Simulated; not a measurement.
# Ge2Au2Dy2, PBE: a self-consistent calculation at fixed positions

Program: an electronic-structure code (development build), plane waves with its own PAW datasets. The cell matches entry 1510120 of the Crystallography Open Database, at 1.007 times its volume per atom.

## Input

Lengths are in Å, energies in eV and positions fractional. Keys for the starting density, mixing and convergence are left out.

```yaml
crystal:
  lattice:
    - [4.42181607, 0.0, 0.0]
    - [-2.21090803, 3.82940699, 0.0]
    - [0.0, 0.0, 7.30486821]
  atoms:
    - { symbol: Ge, position: [0.3333, 0.6667, 0.48] }
    - { symbol: Ge, position: [0.6666, 0.3333, 0.98] }
    - { symbol: Au, position: [0.3333, 0.6667, 0.046] }
    - { symbol: Au, position: [0.6666, 0.3333, 0.546] }
    - { symbol: Dy, position: [0.0, 0.0, 0.0] }
    - { symbol: Dy, position: [0.0, 0.0, 0.5] }
kpoints:
  mp_grid: { grid: [5, 5, 3], shift: [0.0, 0.0, 0.0] }
magnetization:
  spin_polarized: true
scf:
  occupations: { method: fermi_dirac }
hamiltonian:
  pseudopotentials: { kind: paw }
  xc: pbe
basis:
  ecutwfc: 420
```

## Result

- Free energy: -56095.4658 eV per cell, -9349.2443 eV per atom (its zero depends on the PAW datasets)
- Energy extrapolated to zero smearing: -56095.3015 eV per cell
- Valence electrons: 106
- k-points at the start of the run: 24
- Spin: collinear
- Total spin moment of the cell: about 9.6 μB

Electrons near each atom are the smooth valence density's integral over a sphere (radii in Å: Ge 1.40, Au 1.40, Dy 1.40). The spheres may overlap, only waves up to 11 Å⁻¹ are summed, and the values aren't ionic charges. The spin moments are the program's own, from other spheres that don't overlap.

| Atom | Electrons | Spin moment, μB |
|---|---|---|
| Ge 1 | 13.39 | -0.04 |
| Ge 2 | 13.39 | -0.04 |
| Au 3 | 18.31 | 0.00 |
| Au 4 | 18.31 | 0.00 |
| Dy 5 | 18.48 | 4.65 |
| Dy 6 | 18.48 | 4.65 |

Long-wave Fourier components of the smooth valence density, as its integral over the cell times exp(-iG·r), in electrons:

| h k l | d, Å | Re | Im |
|---|---|---|---|
| 0 1 0 | 3.829 | 4.24 | 0.00 |
| 1 0 0 | 3.829 | 4.23 | -0.01 |
| 1 -1 0 | 3.829 | 4.23 | -0.01 |
| 0 0 2 | 3.652 | 72.3 | -9.47 |
| 0 1 1 | 3.392 | 8.58 | 3.66 |
| 0 1 -1 | 3.392 | -8.58 | 3.66 |
| 1 0 1 | 3.392 | -8.58 | -3.67 |
| 1 0 -1 | 3.392 | 8.58 | -3.66 |
| 1 -1 1 | 3.392 | 8.58 | 3.67 |
| 1 -1 -1 | 3.392 | -8.58 | 3.66 |
| 0 1 2 | 2.643 | 5.77 | 3.36 |
| 0 1 -2 | 2.643 | 5.77 | -3.36 |
| 1 0 2 | 2.643 | 5.76 | 3.35 |
| 1 0 -2 | 2.643 | 5.76 | -3.36 |

This state isn't known to be the ground state. An open f shell has many self-consistent states, and a run often ends in a higher one.
